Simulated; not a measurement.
# Ni2I4W, a composed functional: a self-consistent calculation at fixed positions

Program: an electronic-structure code (development build), plane waves with its own PAW datasets. The cell is a crystal's, with a point defect. It was generated, and needn't be a real material.

## Input

Lengths are in Å, energies in eV and positions fractional. Keys for the starting density, mixing and convergence are left out.

```yaml
crystal:
  lattice:
    - [5.841669, 3.380119, 0.004928]
    - [-1.967643, 3.415488, 0.062455]
    - [1.898903, 1.219958, 6.410754]
  atoms:
    - { symbol: Ni, position: [0.000566, 0.003058, 0.007193] }
    - { symbol: Ni, position: [0.485326, 0.509685, 0.045926] }
    - { symbol: I, position: [0.215498, 0.500979, 0.794071] }
    - { symbol: I, position: [0.752603, 0.984788, 0.768135] }
    - { symbol: I, position: [0.265166, 0.999122, 0.238565] }
    - { symbol: I, position: [0.726203, 0.472533, 0.258362] }
    - { symbol: W, position: [0.472623, 0.118578, 0.487501] }
kpoints:
  mp_grid: { grid: [3, 5, 3], shift: [0.5, 0.0, 0.0] }
magnetization:
  spin_polarized: false
scf:
  occupations: { method: fermi_dirac }
  lower_state_search: "off"
hamiltonian:
  pseudopotentials: { kind: paw }
  xc: { exchange: r2scan, correlation: pbe }
basis:
  ecutwfc: 500
```

## Result

- Free energy: -52189.2211 eV per cell, -7455.6030 eV per atom (its zero depends on the PAW datasets)
- Energy extrapolated to zero smearing: -52189.0949 eV per cell
- Valence electrons: 118
- k-points at the start of the run: 23
- Spin: not polarised

Electrons near each atom are the smooth valence density's integral over a sphere (radii in Å: Ni 1.38, I 1.40, W 1.40). The spheres may overlap, only waves up to 11 Å⁻¹ are summed, and the values aren't ionic charges.

| Atom | Electrons |
|---|---|
| Ni 1 | 17.51 |
| Ni 2 | 17.56 |
| I 3 | 15.22 |
| I 4 | 15.12 |
| I 5 | 15.29 |
| I 6 | 15.40 |
| W 7 | 12.55 |

Long-wave Fourier components of the smooth valence density, as its integral over the cell times exp(-iG·r), in electrons:

| h k l | d, Å | Re | Im |
|---|---|---|---|
| 0 0 1 | 6.407 | 27.0 | -6.98 |
| 1 0 0 | 6.365 | -11.8 | -3.36 |
| 1 0 1 | 5.527 | 11.2 | 7.96 |
| 0 1 0 | 3.940 | 7.08 | -6.63 |
| 1 0 -1 | 3.912 | 11.9 | -13.3 |
| 0 1 1 | 3.405 | -9.06 | 9.57 |
| 1 -1 0 | 3.364 | 21.0 | -4.36 |
| 1 0 2 | 3.342 | -5.18 | 2.27 |
| 1 1 0 | 3.337 | 21.1 | 5.01 |
| 2 0 1 | 3.325 | 19.8 | -5.81 |
| 0 1 -1 | 3.309 | -2.54 | 3.27 |
| 1 1 1 | 3.239 | -7.72 | -10.1 |
| 0 0 2 | 3.203 | -6.92 | -0.01 |
| 2 0 0 | 3.183 | -5.46 | -0.10 |

This state isn't known to be the ground state.
